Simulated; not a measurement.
# CeV2Se4, PBE: a self-consistent calculation at fixed positions

Program: an electronic-structure code (development build), plane waves with its own PAW datasets. The cell is a known structure type with other elements put in, at an estimated volume. It was generated, and needn't be a real material.

## Input

Lengths are in Å, energies in eV and positions fractional. Keys for the starting density, mixing and convergence are left out.

```yaml
crystal:
  lattice:
    - [0.0, 3.65436033, 0.0]
    - [3.26521415, -1.82718067, 0.0]
    - [0.32146064, 0.0, -12.27622724]
  atoms:
    - { symbol: Ce, position: [0.0, 0.0, 0.0] }
    - { symbol: V, position: [0.9543, 0.9086, 0.7408] }
    - { symbol: V, position: [0.0457, 0.0914, 0.2592] }
    - { symbol: Se, position: [0.3355, 0.671, 0.6375] }
    - { symbol: Se, position: [0.6645, 0.329, 0.3625] }
    - { symbol: Se, position: [0.338, 0.676, 0.1108] }
    - { symbol: Se, position: [0.662, 0.324, 0.8892] }
kpoints:
  mp_grid: { grid: [6, 6, 2], shift: [0.0, 0.5, 0.0] }
magnetization:
  spin_polarized: true
scf:
  occupations: { method: fermi_dirac }
hamiltonian:
  pseudopotentials: { kind: paw }
  xc: pbe
basis:
  ecutwfc: 420
```

## Result

- Free energy: -34279.0885 eV per cell, -4897.0126 eV per atom (its zero depends on the PAW datasets)
- Energy extrapolated to zero smearing: -34278.9724 eV per cell
- Valence electrons: 102
- k-points at the start of the run: 24
- Spin: collinear
- Total spin moment of the cell: about 4.6 μB

Electrons near each atom are the smooth valence density's integral over a sphere (radii in Å: Ce 1.40, V 1.40, Se 1.40). The spheres may overlap, only waves up to 11 Å⁻¹ are summed, and the values aren't ionic charges. The spin moments are the program's own, from other spheres that don't overlap.

| Atom | Electrons | Spin moment, μB |
|---|---|---|
| Ce 1 | 10.14 | 0.33 |
| V 2 | 12.12 | 1.78 |
| V 3 | 12.12 | 1.78 |
| Se 4 | 15.15 | -0.09 |
| Se 5 | 15.15 | -0.09 |
| Se 6 | 15.59 | -0.01 |
| Se 7 | 15.59 | -0.01 |

Long-wave Fourier components of the smooth valence density, as its integral over the cell times exp(-iG·r), in electrons:

| h k l | d, Å | Re | Im |
|---|---|---|---|
| 0 0 1 | 12.276 | 13.4 | 0.00 |
| 0 0 2 | 6.138 | -12.7 | 0.00 |
| 0 0 3 | 4.092 | 19.7 | 0.00 |
| 0 1 0 | 3.264 | -1.15 | 0.00 |
| 1 0 0 | 3.189 | -1.68 | 0.00 |
| 1 -1 0 | 3.189 | -1.68 | 0.00 |
| 0 1 1 | 3.175 | -8.21 | 0.00 |
| 0 1 -1 | 3.134 | 14.9 | 0.00 |
| 1 0 1 | 3.096 | -0.07 | 0.00 |
| 1 -1 -1 | 3.096 | -0.07 | 0.00 |
| 1 0 -1 | 3.077 | 4.72 | 0.00 |
| 1 -1 1 | 3.077 | 4.72 | 0.00 |
| 0 0 4 | 3.069 | -20.5 | 0.00 |
| 0 1 2 | 2.914 | 29.2 | 0.00 |

This state isn't known to be the ground state. An open f shell has many self-consistent states, and a run often ends in a higher one.
